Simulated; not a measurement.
# SC2H2F2, PBE: a self-consistent calculation at fixed positions

Program: an electronic-structure code (development build), plane waves with its own PAW datasets. The system is an isolated atom, molecule or cluster in a periodic box.

## Input

Lengths are in Å, energies in eV and positions fractional. Keys for the starting density, mixing and convergence are left out.

```yaml
crystal:
  lattice:
    - [11.843654, 0.0, 0.0]
    - [0.0, 11.337922, 0.0]
    - [0.0, 0.0, 10.762674]
  atoms:
    - { symbol: S, position: [0.648888203, 0.470169841, 0.525234126] }
    - { symbol: C, position: [0.526797278, 0.432943029, 0.556509388] }
    - { symbol: C, position: [0.431669427, 0.51503654, 0.499902484] }
    - { symbol: H, position: [0.50259074, 0.366773253, 0.613623306] }
    - { symbol: F, position: [0.425350511, 0.520662531, 0.386376694] }
    - { symbol: H, position: [0.351111797, 0.488379948, 0.540835321] }
    - { symbol: F, position: [0.448155796, 0.633226747, 0.549856209] }
kpoints:
  mp_grid: { grid: [1, 1, 1], shift: [0.0, 0.0, 0.0] }
magnetization:
  spin_polarized: false
scf:
  occupations: { method: fixed }
  lower_state_search: "off"
hamiltonian:
  pseudopotentials: { kind: paw }
  xc: pbe
basis:
  ecutwfc: 420
```

## Result

- Free energy: -3049.3037 eV per cell, -435.6148 eV per atom (its zero depends on the PAW datasets)
- Valence electrons: 30
- k-points at the start of the run: 1
- Spin: not polarised

Electrons near each atom are the smooth valence density's integral over a sphere (radii in Å: S 1.32, C 1.06, H 0.66, F 0.96). The spheres may overlap, only waves up to 11 Å⁻¹ are summed, and the values aren't ionic charges.

| Atom | Electrons |
|---|---|
| S 1 | 5.75 |
| C 2 | 4.54 |
| C 3 | 5.51 |
| H 4 | 0.97 |
| F 5 | 6.99 |
| H 6 | 0.90 |
| F 7 | 6.75 |

Long-wave Fourier components of the smooth valence density, as its integral over the cell times exp(-iG·r), in electrons:

| h k l | d, Å | Re | Im |
|---|---|---|---|
| 1 0 0 | 11.844 | -24.8 | -2.35 |
| 0 1 0 | 11.338 | -25.8 | 3.12 |
| 0 0 1 | 10.763 | -26.3 | 0.68 |
| 1 1 0 | 8.190 | 24.4 | -1.36 |
| 1 -1 0 | 8.190 | 17.9 | 5.06 |
| 1 0 1 | 7.965 | 19.6 | 1.19 |
| 1 0 -1 | 7.965 | 23.7 | 2.19 |
| 0 1 1 | 7.806 | 22.6 | -2.53 |
| 0 1 -1 | 7.806 | 22.4 | -3.30 |
| 1 1 1 | 6.518 | -19.1 | 1.79 |
| 1 1 -1 | 6.518 | -23.4 | 1.75 |
| 1 -1 1 | 6.518 | -13.2 | -5.20 |
| 1 -1 -1 | 6.518 | -17.6 | -3.27 |
| 2 0 0 | 5.922 | 13.7 | 6.77 |

This state isn't known to be the ground state.
